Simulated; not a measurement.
# Mo4Se8Ga, a composed functional: a self-consistent calculation at fixed positions

Program: an electronic-structure code (development build), plane waves with its own PAW datasets. The cell matches entry 4003985 of the Crystallography Open Database, at 0.967 times its volume per atom.

## Input

Lengths are in Å, energies in eV and positions fractional. Keys for the starting density, mixing and convergence are left out.

```yaml
crystal:
  lattice:
    - [0.0, 5.02592895, 5.02592895]
    - [5.02592895, 0.0, 5.02592895]
    - [5.02592895, 5.02592895, 0.0]
  atoms:
    - { symbol: Mo, position: [0.39926, 0.39926, 0.39926] }
    - { symbol: Mo, position: [0.80222, 0.39926, 0.39926] }
    - { symbol: Mo, position: [0.39926, 0.39926, 0.80222] }
    - { symbol: Mo, position: [0.39926, 0.80222, 0.39926] }
    - { symbol: Se, position: [0.63631, 0.63631, 0.63631] }
    - { symbol: Se, position: [0.09107, 0.63631, 0.63631] }
    - { symbol: Se, position: [0.63631, 0.63631, 0.09107] }
    - { symbol: Se, position: [0.63631, 0.09107, 0.63631] }
    - { symbol: Se, position: [0.13649, 0.13649, 0.13649] }
    - { symbol: Se, position: [0.59053, 0.13649, 0.13649] }
    - { symbol: Se, position: [0.13649, 0.13649, 0.59053] }
    - { symbol: Se, position: [0.13649, 0.59053, 0.13649] }
    - { symbol: Ga, position: [0.0, 0.0, 0.0] }
kpoints:
  mp_grid: { grid: [3, 3, 3], shift: [0.0, 0.0, 0.0] }
magnetization:
  spin_polarized: false
scf:
  occupations: { method: gaussian, width: 0.0398 }
  lower_state_search: "off"
hamiltonian:
  pseudopotentials: { kind: paw }
  xc: { exchange: { rpbe: 0.26, slater: 0.74 }, correlation: vwn5 }
basis:
  ecutwfc: 420
```

## Result

- Free energy: -66631.1518 eV per cell, -5125.4732 eV per atom (its zero depends on the PAW datasets)
- Energy extrapolated to zero smearing: -66631.1426 eV per cell
- Valence electrons: 197
- k-points at the start of the run: 4
- Spin: not polarised

Electrons near each atom are the smooth valence density's integral over a sphere (radii in Å: Mo 1.40, Se 1.40, Ga 1.40). The spheres may overlap, only waves up to 11 Å⁻¹ are summed, and the values aren't ionic charges.

| Atom | Electrons |
|---|---|
| Mo 1 | 12.92 |
| Mo 2 | 12.92 |
| Mo 3 | 12.92 |
| Mo 4 | 12.92 |
| Se 5 | 15.34 |
| Se 6 | 15.34 |
| Se 7 | 15.34 |
| Se 8 | 15.34 |
| Se 9 | 15.19 |
| Se 10 | 15.19 |
| Se 11 | 15.19 |
| Se 12 | 15.19 |
| Ga 13 | 12.30 |

Long-wave Fourier components of the smooth valence density, as its integral over the cell times exp(-iG·r), in electrons:

| h k l | d, Å | Re | Im |
|---|---|---|---|
| 0 0 1 | 5.803 | -13.2 | -9.74 |
| 0 1 0 | 5.803 | -13.2 | -9.74 |
| 1 0 0 | 5.803 | -13.2 | -9.74 |
| 1 1 1 | 5.803 | -13.2 | 9.74 |
| 0 1 1 | 5.026 | 8.88 | 0.00 |
| 1 0 1 | 5.026 | 8.88 | 0.00 |
| 1 1 0 | 5.026 | 8.88 | 0.00 |
| 0 1 -1 | 3.554 | 15.0 | 0.00 |
| 1 0 -1 | 3.554 | 15.0 | 0.00 |
| 1 1 2 | 3.554 | 15.0 | 0.00 |
| 1 -1 0 | 3.554 | 15.0 | 0.00 |
| 1 2 1 | 3.554 | 15.0 | 0.00 |
| 2 1 1 | 3.554 | 15.0 | 0.00 |
| 0 1 2 | 3.031 | 15.6 | -10.3 |

This state isn't known to be the ground state.
